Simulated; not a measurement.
# Ga4Sr4Sn4, r2SCAN: a self-consistent calculation at fixed positions

Program: an electronic-structure code (development build), plane waves with its own PAW datasets. The cell matches entry 1539879 of the Crystallography Open Database, at 0.973 times its volume per atom.

## Input

Lengths are in Å, energies in eV and positions fractional. Keys for the starting density, mixing and convergence are left out.

```yaml
crystal:
  lattice:
    - [4.509818, 0.0, 0.0]
    - [-2.254909, 3.905619, 0.0]
    - [0.0, 0.0, 18.491047]
  atoms:
    - { symbol: Ga, position: [0.3333, 0.6667, 0.1617] }
    - { symbol: Ga, position: [0.6666, 0.3333, 0.6617] }
    - { symbol: Ga, position: [0.3333, 0.6667, 0.3383] }
    - { symbol: Ga, position: [0.6667, 0.3334, 0.8383] }
    - { symbol: Sr, position: [0.0, 0.0, 0.0] }
    - { symbol: Sr, position: [0.0, 0.0, 0.5] }
    - { symbol: Sn, position: [0.3333, 0.6667, 0.6162] }
    - { symbol: Sn, position: [0.6666, 0.3333, 0.1162] }
    - { symbol: Sn, position: [0.3333, 0.6667, 0.8838] }
    - { symbol: Sn, position: [0.6667, 0.3334, 0.3838] }
    - { symbol: Sr, position: [0.0, 0.0, 0.25] }
    - { symbol: Sr, position: [0.0, 0.0, 0.75] }
kpoints:
  mp_grid: { grid: [5, 5, 1], shift: [0.0, 0.0, 0.0] }
magnetization:
  spin_polarized: false
scf:
  occupations: { method: fermi_dirac, width: 0.1255 }
  lower_state_search: "off"
hamiltonian:
  pseudopotentials: { kind: paw }
  xc: r2scan
basis:
  ecutwfc: 500
```

## Result

- Free energy: -53543.5659 eV per cell, -4461.9638 eV per atom (its zero depends on the PAW datasets)
- Energy extrapolated to zero smearing: -53543.5052 eV per cell
- Valence electrons: 148
- k-points at the start of the run: 9
- Spin: not polarised

Electrons near each atom are the smooth valence density's integral over a sphere (radii in Å: Ga 1.40, Sr 1.40, Sn 1.40). The spheres may overlap, only waves up to 11 Å⁻¹ are summed, and the values aren't ionic charges.

| Atom | Electrons |
|---|---|
| Ga 1 | 12.04 |
| Ga 2 | 12.04 |
| Ga 3 | 12.04 |
| Ga 4 | 12.04 |
| Sr 5 | 8.01 |
| Sr 6 | 8.01 |
| Sn 7 | 12.38 |
| Sn 8 | 12.38 |
| Sn 9 | 12.38 |
| Sn 10 | 12.38 |
| Sr 11 | 8.16 |
| Sr 12 | 8.16 |

Long-wave Fourier components of the smooth valence density, as its integral over the cell times exp(-iG·r), in electrons:

| h k l | d, Å | Re | Im |
|---|---|---|---|
| 0 0 2 | 9.245 | -16.4 | 0.00 |
| 0 0 4 | 4.623 | -41.4 | 0.00 |
| 1 0 0 | 3.906 | -16.8 | -0.01 |
| 0 1 0 | 3.906 | -16.8 | 0.01 |
| 1 -1 0 | 3.906 | -16.8 | -0.01 |
| 1 0 1 | 3.821 | -7.45 | 0.00 |
| 1 0 -1 | 3.821 | 7.45 | 0.00 |
| 0 1 1 | 3.821 | 7.45 | 0.00 |
| 0 1 -1 | 3.821 | -7.45 | 0.00 |
| 1 -1 1 | 3.821 | 7.45 | 0.00 |
| 1 -1 -1 | 3.821 | -7.45 | 0.00 |
| 1 0 2 | 3.598 | 6.69 | 0.01 |
| 1 0 -2 | 3.598 | 6.70 | -0.01 |
| 0 1 2 | 3.598 | 6.69 | -0.01 |

This state isn't known to be the ground state.
